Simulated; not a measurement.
# Se6Ge2N2, a composed functional: a self-consistent calculation at fixed positions

Program: an electronic-structure code (development build), plane waves with its own PAW datasets. The cell is a known structure type with other elements put in, at an estimated volume, with no exact symmetry. It was generated, and needn't be a real material.

## Input

Lengths are in Å, energies in eV and positions fractional. Keys for the starting density, mixing and convergence are left out.

```yaml
crystal:
  lattice:
    - [6.39409879, -0.00284671, 0.00402407]
    - [-0.00284671, 6.37540079, -0.008677]
    - [0.00300342, -0.006477, 4.75438091]
  atoms:
    - { symbol: Se, position: [0.190783, 0.696868, 0.066136] }
    - { symbol: Se, position: [0.697843, 0.793319, 0.934819] }
    - { symbol: Se, position: [0.793084, 0.291971, 0.068039] }
    - { symbol: Se, position: [0.27824, 0.189464, 0.939385] }
    - { symbol: Ge, position: [0.016232, 0.491207, 0.54488] }
    - { symbol: Ge, position: [0.486596, 0.009584, 0.465139] }
    - { symbol: Se, position: [0.982866, 0.999263, 0.508881] }
    - { symbol: Se, position: [0.48559, 0.491171, 0.473774] }
    - { symbol: "N", position: [0.985115, 0.98231, 0.994178] }
    - { symbol: "N", position: [0.496614, 0.502751, 0.995347] }
kpoints:
  mp_grid: { grid: [3, 3, 4], shift: [0.5, 0.5, 0.5] }
magnetization:
  spin_polarized: false
scf:
  occupations: { method: fermi_dirac }
  lower_state_search: "off"
hamiltonian:
  pseudopotentials: { kind: paw }
  xc: { exchange: rpw86, correlation: lyp }
basis:
  ecutwfc: 420
```

## Result

- Free energy: -42436.5079 eV per cell, -4243.6508 eV per atom (its zero depends on the PAW datasets)
- Energy extrapolated to zero smearing: -42436.3941 eV per cell
- Valence electrons: 134
- k-points at the start of the run: 18
- Spin: not polarised

Electrons near each atom are the smooth valence density's integral over a sphere (radii in Å: Se 1.40, Ge 1.40, N 1.02). The spheres may overlap, only waves up to 11 Å⁻¹ are summed, and the values aren't ionic charges.

| Atom | Electrons |
|---|---|
| Se 1 | 14.81 |
| Se 2 | 14.83 |
| Se 3 | 14.79 |
| Se 4 | 14.81 |
| Ge 5 | 12.41 |
| Ge 6 | 12.40 |
| Se 7 | 14.79 |
| Se 8 | 14.79 |
| N 9 | 4.61 |
| N 10 | 4.56 |

Long-wave Fourier components of the smooth valence density, as its integral over the cell times exp(-iG·r), in electrons:

| h k l | d, Å | Re | Im |
|---|---|---|---|
| 1 0 0 | 6.394 | 1.84 | -1.83 |
| 0 1 0 | 6.375 | 0.72 | -1.40 |
| 0 0 1 | 4.754 | 8.49 | -1.11 |
| 1 -1 0 | 4.517 | 7.50 | 2.10 |
| 1 1 0 | 4.513 | 6.61 | 2.95 |
| 1 0 1 | 3.818 | 1.46 | 4.21 |
| 0 1 -1 | 3.816 | 1.11 | -0.95 |
| 1 0 -1 | 3.813 | 1.47 | -0.77 |
| 0 1 1 | 3.806 | -0.50 | 5.75 |
| 1 -1 1 | 3.279 | -0.94 | 13.5 |
| 1 1 -1 | 3.275 | -1.89 | 14.3 |
| 1 1 1 | 3.271 | 1.50 | -21.6 |
| 1 -1 -1 | 3.270 | 1.50 | -16.8 |
| 2 0 0 | 3.197 | 10.9 | 0.09 |

This state isn't known to be the ground state.
